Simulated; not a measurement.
# Ni2MnGa, r2SCAN: a self-consistent calculation at fixed positions

Program: an electronic-structure code (development build), plane waves with its own PAW datasets. The cell is a known structure type with other elements put in, at an estimated volume. It was generated, and needn't be a real material.

## Input

Lengths are in Å, energies in eV and positions fractional. Keys for the starting density, mixing and convergence are left out.

```yaml
crystal:
  lattice:
    - [0.0, 2.88471808, 2.88471808]
    - [2.88471808, 0.0, 2.88471808]
    - [2.88471808, 2.88471808, 0.0]
  atoms:
    - { symbol: Ni, position: [0.25, 0.25, 0.25] }
    - { symbol: Ni, position: [0.75, 0.75, 0.75] }
    - { symbol: Mn, position: [0.5, 0.5, 0.5] }
    - { symbol: Ga, position: [0.0, 0.0, 0.0] }
kpoints:
  mp_grid: { grid: [5, 5, 5], shift: [0.0, 0.0, 0.0] }
magnetization:
  spin_polarized: false
scf:
  occupations: { method: cold, width: 0.0177 }
  lower_state_search: "off"
hamiltonian:
  pseudopotentials: { kind: paw }
  xc: r2scan
basis:
  ecutwfc: 500
```

## Result

- Free energy: -19384.0160 eV per cell, -4846.0040 eV per atom (its zero depends on the PAW datasets)
- Energy extrapolated to zero smearing: -19384.0156 eV per cell
- Valence electrons: 64
- k-points at the start of the run: 10
- Spin: not polarised

Electrons near each atom are the smooth valence density's integral over a sphere (radii in Å: Ni 1.38, Mn 1.40, Ga 1.40). The spheres may overlap, only waves up to 11 Å⁻¹ are summed, and the values aren't ionic charges.

| Atom | Electrons |
|---|---|
| Ni 1 | 17.80 |
| Ni 2 | 17.80 |
| Mn 3 | 14.53 |
| Ga 4 | 12.33 |

Long-wave Fourier components of the smooth valence density, as its integral over the cell times exp(-iG·r), in electrons:

| h k l | d, Å | Re | Im |
|---|---|---|---|
| 0 0 1 | 3.331 | -1.45 | 0.00 |
| 0 1 0 | 3.331 | -1.45 | 0.00 |
| 1 0 0 | 3.331 | -1.45 | 0.00 |
| 1 1 1 | 3.331 | -1.45 | 0.00 |
| 0 1 1 | 2.885 | -7.73 | 0.00 |
| 1 0 1 | 2.885 | -7.73 | 0.00 |
| 1 1 0 | 2.885 | -7.73 | 0.00 |
| 0 1 -1 | 2.040 | 35.9 | 0.00 |
| 1 0 -1 | 2.040 | 35.9 | 0.00 |
| 1 1 2 | 2.040 | 35.9 | 0.00 |
| 1 2 1 | 2.040 | 35.9 | 0.00 |
| 1 -1 0 | 2.040 | 35.9 | 0.00 |
| 2 1 1 | 2.040 | 35.9 | 0.00 |
| 1 1 -1 | 1.740 | -0.18 | 0.00 |

This state isn't known to be the ground state.
